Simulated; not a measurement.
# Cd2S4O10, a composed functional: a self-consistent calculation at fixed positions

Program: an electronic-structure code (development build), plane waves with its own PAW datasets. The cell is a known structure type with other elements put in, then strained and with its atoms displaced. It was generated, and needn't be a real material.

## Input

Lengths are in Å, energies in eV and positions fractional. Keys for the starting density, mixing and convergence are left out.

```yaml
crystal:
  lattice:
    - [3.773732, 5.382753, 0.037953]
    - [3.688022, -5.321993, -0.058486]
    - [2.759887, -0.02233, -5.015878]
  atoms:
    - { symbol: Cd, position: [0.616057, 0.422656, 0.724441] }
    - { symbol: Cd, position: [0.422127, 0.579059, 0.232509] }
    - { symbol: S, position: [0.317908, 0.028981, 0.389543] }
    - { symbol: S, position: [0.02296, 0.723884, 0.069974] }
    - { symbol: S, position: [0.740378, 0.011787, 0.634024] }
    - { symbol: S, position: [0.047697, 0.28104, 0.898874] }
    - { symbol: O, position: [0.459398, 0.899327, 0.261437] }
    - { symbol: O, position: [0.070271, 0.550892, 0.24867] }
    - { symbol: O, position: [0.511941, 0.04472, 0.743631] }
    - { symbol: O, position: [0.884575, 0.441966, 0.797162] }
    - { symbol: O, position: [0.412912, 0.300629, 0.190681] }
    - { symbol: O, position: [0.749829, 0.610189, 0.278166] }
    - { symbol: O, position: [0.60779, 0.735781, 0.835282] }
    - { symbol: O, position: [0.282883, 0.440511, 0.685012] }
    - { symbol: O, position: [0.096783, 0.925011, 0.262785] }
    - { symbol: O, position: [0.909251, 0.090006, 0.750942] }
kpoints:
  mp_grid: { grid: [3, 3, 4], shift: [0.0, 0.5, 0.5] }
magnetization:
  spin_polarized: false
scf:
  occupations: { method: fermi_dirac, width: 0.0595 }
  lower_state_search: "off"
hamiltonian:
  pseudopotentials: { kind: paw }
  xc: { exchange: r2scan, correlation: pbe }
basis:
  ecutwfc: 500
```

## Result

- Free energy: -25830.5086 eV per cell, -1614.4068 eV per atom (its zero depends on the PAW datasets)
- Energy extrapolated to zero smearing: -25830.5086 eV per cell
- Valence electrons: 124
- k-points at the start of the run: 18
- Spin: not polarised

Electrons near each atom are the smooth valence density's integral over a sphere (radii in Å: Cd 1.40, S 1.32, O 0.95). The spheres may overlap, only waves up to 11 Å⁻¹ are summed, and the values aren't ionic charges.

| Atom | Electrons |
|---|---|
| Cd 1 | 18.96 |
| Cd 2 | 19.38 |
| S 3 | 6.69 |
| S 4 | 6.97 |
| S 5 | 8.03 |
| S 6 | 6.69 |
| O 7 | 5.81 |
| O 8 | 5.97 |
| O 9 | 5.85 |
| O 10 | 5.73 |
| O 11 | 5.97 |
| O 12 | 5.84 |
| O 13 | 5.96 |
| O 14 | 5.98 |
| O 15 | 5.67 |
| O 16 | 6.07 |

Long-wave Fourier components of the smooth valence density, as its integral over the cell times exp(-iG·r), in electrons:

| h k l | d, Å | Re | Im |
|---|---|---|---|
| 1 0 0 | 5.629 | -24.7 | 2.88 |
| 0 1 0 | 5.516 | -26.1 | 2.07 |
| 1 -1 0 | 5.351 | 11.2 | -1.11 |
| 0 0 1 | 5.008 | 2.48 | -0.12 |
| 0 1 1 | 4.856 | 21.8 | 5.17 |
| 1 0 1 | 4.854 | -26.0 | 1.60 |
| 1 -1 -1 | 3.690 | -1.35 | 6.81 |
| 1 1 1 | 3.664 | 1.47 | -1.01 |
| 1 -1 1 | 3.624 | 3.06 | -0.57 |
| 1 1 0 | 3.263 | 14.2 | -4.73 |
| 2 -1 0 | 3.161 | -1.22 | -1.53 |
| 1 0 -1 | 3.156 | 29.7 | -1.89 |
| 0 1 -1 | 3.115 | -27.0 | 1.04 |
| 1 -2 0 | 3.101 | -6.01 | 2.35 |

This state isn't known to be the ground state.
